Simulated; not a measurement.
# K3MnF6, PBE: a self-consistent calculation at fixed positions

Program: an electronic-structure code (development build), plane waves with its own PAW datasets. The cell is a known structure type with other elements put in, then strained and with its atoms displaced. It was generated, and needn't be a real material.

## Input

Lengths are in Å, energies in eV and positions fractional. Keys for the starting density, mixing and convergence are left out.

```yaml
crystal:
  lattice:
    - [-0.077904, 4.528726, 4.470067]
    - [4.397532, -0.026012, 4.418176]
    - [4.347254, 4.426557, 0.024266]
  atoms:
    - { symbol: K, position: [0.011552, 0.009828, 0.992074] }
    - { symbol: K, position: [0.248371, 0.260206, 0.247898] }
    - { symbol: K, position: [0.74293, 0.742294, 0.766385] }
    - { symbol: Mn, position: [0.488742, 0.507263, 0.50521] }
    - { symbol: F, position: [0.287846, 0.270888, 0.703768] }
    - { symbol: F, position: [0.713948, 0.700354, 0.293769] }
    - { symbol: F, position: [0.720659, 0.278753, 0.297515] }
    - { symbol: F, position: [0.280657, 0.716916, 0.719491] }
    - { symbol: F, position: [0.283145, 0.710161, 0.274339] }
    - { symbol: F, position: [0.722806, 0.285577, 0.69811] }
kpoints:
  mp_grid: { grid: [4, 4, 4], shift: [0.0, 0.5, 0.0] }
magnetization:
  spin_polarized: false
scf:
  occupations: { method: fermi_dirac }
  lower_state_search: "off"
hamiltonian:
  pseudopotentials: { kind: paw }
  xc: pbe
basis:
  ecutwfc: 420
```

## Result

- Free energy: -13370.8990 eV per cell, -1337.0899 eV per atom (its zero depends on the PAW datasets)
- Energy extrapolated to zero smearing: -13370.7101 eV per cell
- Valence electrons: 84
- k-points at the start of the run: 32
- Spin: not polarised

Electrons near each atom are the smooth valence density's integral over a sphere (radii in Å: K 1.40, Mn 1.40, F 0.96). The spheres may overlap, only waves up to 11 Å⁻¹ are summed, and the values aren't ionic charges.

| Atom | Electrons |
|---|---|
| K 1 | 7.93 |
| K 2 | 7.77 |
| K 3 | 7.77 |
| Mn 4 | 15.46 |
| F 5 | 6.70 |
| F 6 | 6.71 |
| F 7 | 6.70 |
| F 8 | 6.71 |
| F 9 | 6.69 |
| F 10 | 6.69 |

Long-wave Fourier components of the smooth valence density, as its integral over the cell times exp(-iG·r), in electrons:

| h k l | d, Å | Re | Im |
|---|---|---|---|
| 1 0 0 | 5.221 | -13.9 | -1.33 |
| 0 1 0 | 5.140 | -14.9 | -0.22 |
| 1 1 1 | 5.100 | -13.4 | -0.80 |
| 0 0 1 | 5.064 | -14.8 | 0.58 |
| 1 0 1 | 4.489 | 19.6 | -0.96 |
| 1 1 0 | 4.431 | 19.8 | -1.75 |
| 0 1 1 | 4.410 | 19.5 | 2.66 |
| 1 -1 0 | 3.192 | 16.9 | 0.99 |
| 2 1 1 | 3.181 | 16.8 | -2.26 |
| 1 0 -1 | 3.135 | 17.2 | -0.35 |
| 0 1 -1 | 3.127 | 17.4 | 0.34 |
| 1 2 1 | 3.117 | 16.8 | -2.20 |
| 1 1 2 | 3.102 | 17.2 | -0.96 |
| 2 0 1 | 2.735 | -2.41 | -1.11 |

This state isn't known to be the ground state.
